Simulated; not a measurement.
# Si8Ho4Pt4, a composed functional +U: a self-consistent calculation at fixed positions

Program: an electronic-structure code (development build), plane waves with its own PAW datasets. The cell is a known structure type with other elements put in, at an estimated volume. It was generated, and needn't be a real material.

## Input

Lengths are in Å, energies in eV and positions fractional. Keys for the starting density, mixing and convergence are left out.

```yaml
crystal:
  lattice:
    - [0.0, 0.0, 8.646024]
    - [4.278945, 0.0, 0.0]
    - [2.139473, 8.092465, -4.323012]
  atoms:
    - { symbol: Si, position: [0.638, 0.205, 0.59] }
    - { symbol: Si, position: [0.048, 0.795, 0.41] }
    - { symbol: Si, position: [0.362, 0.795, 0.41] }
    - { symbol: Si, position: [0.952, 0.205, 0.59] }
    - { symbol: Si, position: [0.074, 0.426, 0.148] }
    - { symbol: Si, position: [0.926, 0.574, 0.852] }
    - { symbol: Ho, position: [0.702, 0.798, 0.404] }
    - { symbol: Ho, position: [0.298, 0.202, 0.596] }
    - { symbol: Ho, position: [0.266, 0.0, 0.0] }
    - { symbol: Ho, position: [0.734, 0.0, 0.0] }
    - { symbol: Pt, position: [0.38, 0.355, 0.29] }
    - { symbol: Pt, position: [0.09, 0.645, 0.71] }
    - { symbol: Pt, position: [0.62, 0.645, 0.71] }
    - { symbol: Pt, position: [0.91, 0.355, 0.29] }
    - { symbol: Si, position: [0.574, 0.426, 0.148] }
    - { symbol: Si, position: [0.426, 0.574, 0.852] }
kpoints:
  mp_grid: { grid: [3, 4, 3], shift: [0.0, 0.0, 0.5] }
magnetization:
  spin_polarized: false
scf:
  occupations: { method: fermi_dirac }
hamiltonian:
  pseudopotentials: { kind: paw }
  xc: { exchange: r2scan, correlation: pbe }
  hubbard:
    projectors: all-electron-ortho-atomic
    sites: [{ species: Ho, l: f, u_eff: 3.17 }]
basis:
  ecutwfc: 500
```

## Result

- Free energy: -100567.4430 eV per cell, -6285.4652 eV per atom (its zero depends on the PAW datasets)
- Energy extrapolated to zero smearing: -100567.2332 eV per cell
- Valence electrons: 188
- k-points at the start of the run: 19 (the crystal's symmetry wasn't imposed)
- Spin: not polarised

Electrons near each atom are the smooth valence density's integral over a sphere (radii in Å: Si 1.40, Ho 1.40, Pt 1.40). The spheres may overlap, only waves up to 11 Å⁻¹ are summed, and the values aren't ionic charges.

| Atom | Electrons |
|---|---|
| Si 1 | 3.53 |
| Si 2 | 3.53 |
| Si 3 | 3.54 |
| Si 4 | 3.54 |
| Si 5 | 3.60 |
| Si 6 | 3.60 |
| Ho 7 | 18.93 |
| Ho 8 | 18.93 |
| Ho 9 | 18.74 |
| Ho 10 | 18.74 |
| Pt 11 | 17.32 |
| Pt 12 | 17.32 |
| Pt 13 | 17.32 |
| Pt 14 | 17.32 |
| Si 15 | 3.50 |
| Si 16 | 3.50 |

Eigenvalues of the Hubbard occupation matrices (for one spin):

- Ho 7 4f: 0.02 0.17 0.99 1.00 1.00 1.00 1.00
- Ho 8 4f: 0.02 0.17 0.99 1.00 1.00 1.00 1.00
- Ho 9 4f: 0.01 0.19 1.00 1.00 1.00 1.00 1.00
- Ho 10 4f: 0.01 0.18 1.00 1.00 1.00 1.00 1.00

Long-wave Fourier components of the smooth valence density, as its integral over the cell times exp(-iG·r), in electrons:

| h k l | d, Å | Re | Im |
|---|---|---|---|
| 0 0 1 | 8.092 | -13.1 | 0.00 |
| 1 0 0 | 7.626 | -9.51 | 0.00 |
| 1 0 -1 | 7.626 | -9.51 | 0.00 |
| 1 0 1 | 4.577 | 14.3 | 0.00 |
| 1 0 -2 | 4.577 | 14.3 | 0.00 |
| 2 0 -1 | 4.323 | -48.8 | 0.00 |
| 0 1 1 | 4.137 | 3.07 | 0.00 |
| 0 1 0 | 4.137 | 3.07 | 0.00 |
| 0 0 2 | 4.046 | -2.94 | 0.00 |
| 1 1 0 | 3.835 | -35.2 | 0.00 |
| 1 -1 -1 | 3.835 | -35.2 | 0.00 |
| 2 0 0 | 3.813 | -36.5 | 0.00 |
| 2 0 -2 | 3.813 | -36.5 | 0.00 |
| 1 1 1 | 3.466 | 19.7 | 0.00 |

This state isn't known to be the ground state.
